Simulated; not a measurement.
# Sb2Eu2Mn2F2, a composed functional: a self-consistent calculation at fixed positions

Program: an electronic-structure code (development build), plane waves with its own PAW datasets. The cell is strained, with displaced atoms. It was generated, and needn't be a real material.

## Input

Lengths are in Å, energies in eV and positions fractional. Keys for the starting density, mixing and convergence are left out.

```yaml
crystal:
  lattice:
    - [4.465156, -0.028994, 0.060189]
    - [-0.028994, 4.289659, 0.031428]
    - [0.131705, 0.06877, 9.48647]
  atoms:
    - { symbol: Sb, position: [0.987877, 0.506697, 0.31132] }
    - { symbol: Sb, position: [0.51586, 0.994164, 0.673464] }
    - { symbol: Eu, position: [0.522382, 0.045451, 0.132475] }
    - { symbol: Eu, position: [0.015267, 0.520641, 0.874119] }
    - { symbol: Mn, position: [0.054704, 0.967954, 0.489118] }
    - { symbol: Mn, position: [0.541386, 0.450374, 0.488233] }
    - { symbol: F, position: [0.460068, 0.505478, 0.97813] }
    - { symbol: F, position: [0.9774, 0.975704, 0.004774] }
kpoints:
  mp_grid: { grid: [4, 4, 2], shift: [0.5, 0.0, 0.5] }
magnetization:
  spin_polarized: false
scf:
  occupations: { method: fermi_dirac }
  lower_state_search: "off"
hamiltonian:
  pseudopotentials: { kind: paw }
  xc:
    exchange: { pbe: { weight: 1.0, kappa: 1.009, mu: 0.1637 } }
    correlation: lda
basis:
  ecutwfc: 420
```

## Result

- Free energy: -39973.8033 eV per cell, -4996.7254 eV per atom (its zero depends on the PAW datasets)
- Energy extrapolated to zero smearing: -39973.1009 eV per cell
- Valence electrons: 108
- k-points at the start of the run: 16
- Spin: not polarised

Electrons near each atom are the smooth valence density's integral over a sphere (radii in Å: Sb 1.40, Eu 1.40, Mn 1.40, F 0.96). The spheres may overlap, only waves up to 11 Å⁻¹ are summed, and the values aren't ionic charges.

| Atom | Electrons |
|---|---|
| Sb 1 | 13.25 |
| Sb 2 | 13.20 |
| Eu 3 | 14.72 |
| Eu 4 | 14.77 |
| Mn 5 | 14.16 |
| Mn 6 | 14.22 |
| F 7 | 6.74 |
| F 8 | 6.74 |

Long-wave Fourier components of the smooth valence density, as its integral over the cell times exp(-iG·r), in electrons:

| h k l | d, Å | Re | Im |
|---|---|---|---|
| 0 0 1 | 9.483 | -5.35 | -2.34 |
| 0 0 2 | 4.742 | 21.0 | 3.56 |
| 1 0 0 | 4.464 | -0.09 | 0.92 |
| 0 1 0 | 4.289 | -0.13 | -1.16 |
| 1 0 1 | 4.082 | 3.90 | -3.72 |
| 1 0 -1 | 3.996 | -0.20 | 3.34 |
| 0 1 1 | 3.930 | -5.53 | 2.86 |
| 0 1 -1 | 3.886 | 1.69 | -1.02 |
| 1 0 2 | 3.296 | 2.79 | 30.5 |
| 1 0 -2 | 3.206 | -3.63 | -35.1 |
| 0 1 2 | 3.204 | -3.03 | -36.4 |
| 0 0 3 | 3.161 | -7.89 | 0.73 |
| 0 1 -2 | 3.158 | 4.97 | 35.3 |
| 1 -1 0 | 3.114 | -9.17 | -11.4 |

This state isn't known to be the ground state.
